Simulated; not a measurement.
# IrTi, r2SCAN: a self-consistent calculation at fixed positions

Program: an electronic-structure code (development build), plane waves with its own PAW datasets. The cell is a crystal's, with a point defect. It was generated, and needn't be a real material.

## Input

Lengths are in Å, energies in eV and positions fractional. Keys for the starting density, mixing and convergence are left out.

```yaml
crystal:
  lattice:
    - [3.140416, -0.035578, 0.070501]
    - [-0.035578, 3.048448, 0.064379]
    - [0.070501, 0.064379, 3.149754]
  atoms:
    - { symbol: Ir, position: [0.955419, 0.955039, 0.087059] }
    - { symbol: Ti, position: [0.489246, 0.429408, 0.499947] }
kpoints:
  mp_grid: { grid: [6, 6, 6], shift: [0.0, 0.0, 0.0] }
magnetization:
  spin_polarized: false
scf:
  occupations: { method: fermi_dirac }
  lower_state_search: "off"
hamiltonian:
  pseudopotentials: { kind: paw }
  xc: r2scan
basis:
  ecutwfc: 500
```

## Result

- Free energy: -14454.5580 eV per cell, -7227.2790 eV per atom (its zero depends on the PAW datasets)
- Energy extrapolated to zero smearing: -14454.5193 eV per cell
- Valence electrons: 29
- k-points at the start of the run: 112
- Spin: not polarised

Electrons near each atom are the smooth valence density's integral over a sphere (radii in Å: Ir 1.40, Ti 1.40). The spheres may overlap, only waves up to 11 Å⁻¹ are summed, and the values aren't ionic charges.

| Atom | Electrons |
|---|---|
| Ir 1 | 16.19 |
| Ti 2 | 11.26 |

Long-wave Fourier components of the smooth valence density, as the integral over the cell of the density times exp(-iG·r), in electrons:

| h k l | d, Å | Re | Im |
|---|---|---|---|
| 0 0 1 | 3.145 | 1.34 | -5.51 |
| 1 0 0 | 3.137 | 2.49 | 2.41 |
| 0 1 0 | 3.046 | 3.12 | -0.34 |
| 1 0 1 | 2.274 | 12.3 | -1.47 |
| 0 1 1 | 2.236 | 11.5 | 0.55 |
| 1 -1 0 | 2.212 | 11.8 | -1.99 |
| 1 0 -1 | 2.172 | 9.65 | 5.15 |
| 1 1 0 | 2.159 | 10.0 | 6.02 |
| 0 1 -1 | 2.143 | 9.00 | 6.95 |
| 1 1 1 | 1.833 | 1.01 | -2.00 |
| 1 -1 1 | 1.811 | 0.04 | -0.87 |
| 1 -1 -1 | 1.808 | 0.04 | 3.90 |
| 1 1 -1 | 1.731 | -1.53 | 1.80 |
| 0 0 2 | 1.573 | 4.76 | -2.91 |

This state isn't known to be the ground state.
